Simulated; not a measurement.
# CsTe2Ce, r2SCAN: a self-consistent calculation at fixed positions

Program: an electronic-structure code (development build), plane waves with its own PAW datasets. The cell is a known structure type with other elements put in, then strained and with its atoms displaced. It was generated, and needn't be a real material.

## Input

Lengths are in Å, energies in eV and positions fractional. Keys for the starting density, mixing and convergence are left out.

```yaml
crystal:
  lattice:
    - [2.314557, 4.088682, 0.105427]
    - [-2.420262, 4.149711, -0.06185]
    - [-2.093333, 1.447449, 8.166504]
  atoms:
    - { symbol: Cs, position: [0.48364, 0.014612, 0.500132] }
    - { symbol: Te, position: [0.275019, 0.487192, 0.772796] }
    - { symbol: Te, position: [0.737556, 0.511942, 0.214626] }
    - { symbol: Ce, position: [0.994372, 0.018694, 0.99157] }
kpoints:
  mp_grid: { grid: [5, 5, 3], shift: [0.5, 0.0, 0.5] }
magnetization:
  spin_polarized: false
scf:
  occupations: { method: fermi_dirac }
  lower_state_search: standard
hamiltonian:
  pseudopotentials: { kind: paw }
  xc: r2scan
basis:
  ecutwfc: 500
```

## Result

- Free energy: -26271.1569 eV per cell, -6567.7892 eV per atom (its zero depends on the PAW datasets)
- Energy extrapolated to zero smearing: -26271.0157 eV per cell
- Valence electrons: 53
- k-points at the start of the run: 38
- Spin: not polarised

Electrons near each atom are the smooth valence density's integral over a sphere (radii in Å: Cs 1.40, Te 1.40, Ce 1.40). The spheres may overlap, only waves up to 11 Å⁻¹ are summed, and the values aren't ionic charges.

| Atom | Electrons |
|---|---|
| Cs 1 | 6.73 |
| Te 2 | 14.23 |
| Te 3 | 14.21 |
| Ce 4 | 9.17 |

Long-wave Fourier components of the smooth valence density, as its integral over the cell times exp(-iG·r), in electrons:

| h k l | d, Å | Re | Im |
|---|---|---|---|
| 0 0 1 | 8.227 | 8.05 | 0.75 |
| 0 0 2 | 4.114 | -10.5 | -1.04 |
| 1 1 0 | 4.054 | 2.83 | -0.63 |
| 0 1 1 | 4.051 | -0.57 | -0.11 |
| 1 0 0 | 4.042 | -0.84 | -0.14 |
| 0 1 0 | 3.998 | -12.1 | -1.28 |
| 1 1 1 | 3.920 | -11.5 | -0.21 |
| 1 0 -1 | 3.776 | -11.8 | 2.12 |
| 1 0 1 | 3.496 | 30.0 | 0.90 |
| 1 1 -1 | 3.406 | 29.9 | -2.28 |
| 0 1 2 | 3.355 | 28.8 | 1.23 |
| 0 1 -1 | 3.266 | -3.62 | -0.38 |
| 1 1 2 | 3.181 | -6.18 | -0.26 |
| 1 0 -2 | 3.034 | -3.06 | -0.08 |

This state isn't known to be the ground state.
